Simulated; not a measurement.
# Ag3SI, a composed functional: a self-consistent calculation at fixed positions

Program: an electronic-structure code (development build), plane waves with its own PAW datasets. The cell is strained, with displaced atoms. It was generated, and needn't be a real material.

## Input

Lengths are in Å, energies in eV and positions fractional. Keys for the starting density, mixing and convergence are left out.

```yaml
crystal:
  lattice:
    - [4.843985, -0.004116, 0.002261]
    - [-0.004116, 4.738737, -0.015278]
    - [0.002261, -0.015278, 4.722101]
  atoms:
    - { symbol: Ag, position: [0.496172, 0.878384, 0.028016] }
    - { symbol: Ag, position: [0.978773, 0.493323, 0.88798] }
    - { symbol: Ag, position: [0.820221, 0.05256, 0.486482] }
    - { symbol: S, position: [0.073318, 0.07241, 0.062792] }
    - { symbol: I, position: [0.423221, 0.472987, 0.459015] }
kpoints:
  mp_grid: { grid: [4, 4, 4], shift: [0.5, 0.0, 0.0] }
magnetization:
  spin_polarized: false
scf:
  occupations: { method: fermi_dirac, width: 0.1259 }
  lower_state_search: "off"
hamiltonian:
  pseudopotentials: { kind: paw }
  xc: { exchange: { pbe: 0.31, rpbe: 0.69 }, correlation: pbe }
basis:
  ecutwfc: 420
```

## Result

- Free energy: -31210.8727 eV per cell, -6242.1745 eV per atom (its zero depends on the PAW datasets)
- Energy extrapolated to zero smearing: -31210.8673 eV per cell
- Valence electrons: 80
- k-points at the start of the run: 32
- Spin: not polarised

Electrons near each atom are the smooth valence density's integral over a sphere (radii in Å: Ag 1.40, S 1.32, I 1.40). The spheres may overlap, only waves up to 11 Å⁻¹ are summed, and the values aren't ionic charges.

| Atom | Electrons |
|---|---|
| Ag 1 | 18.15 |
| Ag 2 | 18.15 |
| Ag 3 | 18.10 |
| S 4 | 5.63 |
| I 5 | 15.10 |

Long-wave Fourier components of the smooth valence density, as its integral over the cell times exp(-iG·r), in electrons:

| h k l | d, Å | Re | Im |
|---|---|---|---|
| 1 0 0 | 4.844 | -1.41 | 7.96 |
| 0 1 0 | 4.739 | 1.26 | 0.98 |
| 0 0 1 | 4.722 | 2.90 | 1.05 |
| 1 -1 0 | 3.390 | -8.48 | 25.0 |
| 1 1 0 | 3.385 | -2.77 | 1.93 |
| 1 0 1 | 3.383 | 1.19 | 4.50 |
| 1 0 -1 | 3.380 | 5.19 | -19.6 |
| 0 1 -1 | 3.356 | -1.07 | 23.7 |
| 0 1 1 | 3.334 | 0.24 | 3.82 |
| 1 -1 1 | 2.761 | -21.7 | -16.8 |
| 1 1 -1 | 2.756 | -32.6 | -16.2 |
| 1 -1 -1 | 2.747 | -29.2 | 1.83 |
| 1 1 1 | 2.746 | -29.8 | -34.5 |
| 2 0 0 | 2.422 | 19.6 | 16.8 |

This state isn't known to be the ground state.
